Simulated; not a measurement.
# Pt4In8, a composed functional: a self-consistent calculation at fixed positions

Program: an electronic-structure code (development build), plane waves with its own PAW datasets. The cell is strained, with displaced atoms. It was generated, and needn't be a real material.

## Input

Lengths are in Å, energies in eV and positions fractional. Keys for the starting density, mixing and convergence are left out.

```yaml
crystal:
  lattice:
    - [-3.251051, 6.163014, 3.069945]
    - [3.158764, -3.193993, 6.272576]
    - [3.198058, 3.090666, -0.071311]
  atoms:
    - { symbol: Pt, position: [0.032346, 0.000292, 0.998323] }
    - { symbol: Pt, position: [0.953965, 0.527598, 0.536899] }
    - { symbol: Pt, position: [0.468344, 0.758797, 0.811394] }
    - { symbol: Pt, position: [0.535211, 0.261891, 0.240984] }
    - { symbol: In, position: [0.128628, 0.191511, 0.418656] }
    - { symbol: In, position: [0.121109, 0.64254, 0.98495] }
    - { symbol: In, position: [0.590218, 0.908013, 0.181319] }
    - { symbol: In, position: [0.595583, 0.414871, 0.646773] }
    - { symbol: In, position: [0.391565, 0.564915, 0.310106] }
    - { symbol: In, position: [0.394582, 0.079942, 0.785153] }
    - { symbol: In, position: [0.893651, 0.315332, 0.060471] }
    - { symbol: In, position: [0.846497, 0.796407, 0.498011] }
kpoints:
  mp_grid: { grid: [3, 3, 4], shift: [0.0, 0.0, 0.5] }
magnetization:
  spin_polarized: false
scf:
  occupations: { method: fermi_dirac }
  lower_state_search: "off"
hamiltonian:
  pseudopotentials: { kind: paw }
  xc: { exchange: r2scan, correlation: pbe }
basis:
  ecutwfc: 500
```

## Result

- Free energy: -95033.6339 eV per cell, -7919.4695 eV per atom (its zero depends on the PAW datasets)
- Energy extrapolated to zero smearing: -95033.5715 eV per cell
- Valence electrons: 176
- k-points at the start of the run: 18
- Spin: not polarised

Electrons near each atom are the smooth valence density's integral over a sphere (radii in Å: Pt 1.40, In 1.40). The spheres may overlap, only waves up to 11 Å⁻¹ are summed, and the values aren't ionic charges.

| Atom | Electrons |
|---|---|
| Pt 1 | 17.13 |
| Pt 2 | 17.35 |
| Pt 3 | 17.46 |
| Pt 4 | 17.44 |
| In 5 | 11.52 |
| In 6 | 11.71 |
| In 7 | 11.80 |
| In 8 | 11.95 |
| In 9 | 11.66 |
| In 10 | 11.68 |
| In 11 | 11.62 |
| In 12 | 11.68 |

Long-wave Fourier components of the smooth valence density, as its integral over the cell times exp(-iG·r), in electrons:

| h k l | d, Å | Re | Im |
|---|---|---|---|
| 0 1 0 | 7.580 | -5.23 | 0.99 |
| 1 0 0 | 7.245 | -5.68 | 0.42 |
| 1 -1 0 | 5.806 | -4.07 | -6.28 |
| 1 1 0 | 4.809 | -1.29 | -5.81 |
| 0 0 1 | 4.304 | 3.72 | -5.82 |
| 1 0 1 | 4.194 | 4.61 | -11.3 |
| 0 1 1 | 3.811 | 6.40 | 2.94 |
| 0 2 0 | 3.790 | -3.88 | -2.44 |
| 1 -1 1 | 3.780 | -5.82 | 6.54 |
| 0 1 -1 | 3.679 | 41.0 | 2.19 |
| 1 -2 0 | 3.649 | 53.3 | 6.82 |
| 2 0 0 | 3.623 | 55.1 | 1.57 |
| 1 1 1 | 3.568 | 43.0 | -10.3 |
| 2 -1 0 | 3.535 | 11.4 | -7.93 |

This state isn't known to be the ground state.
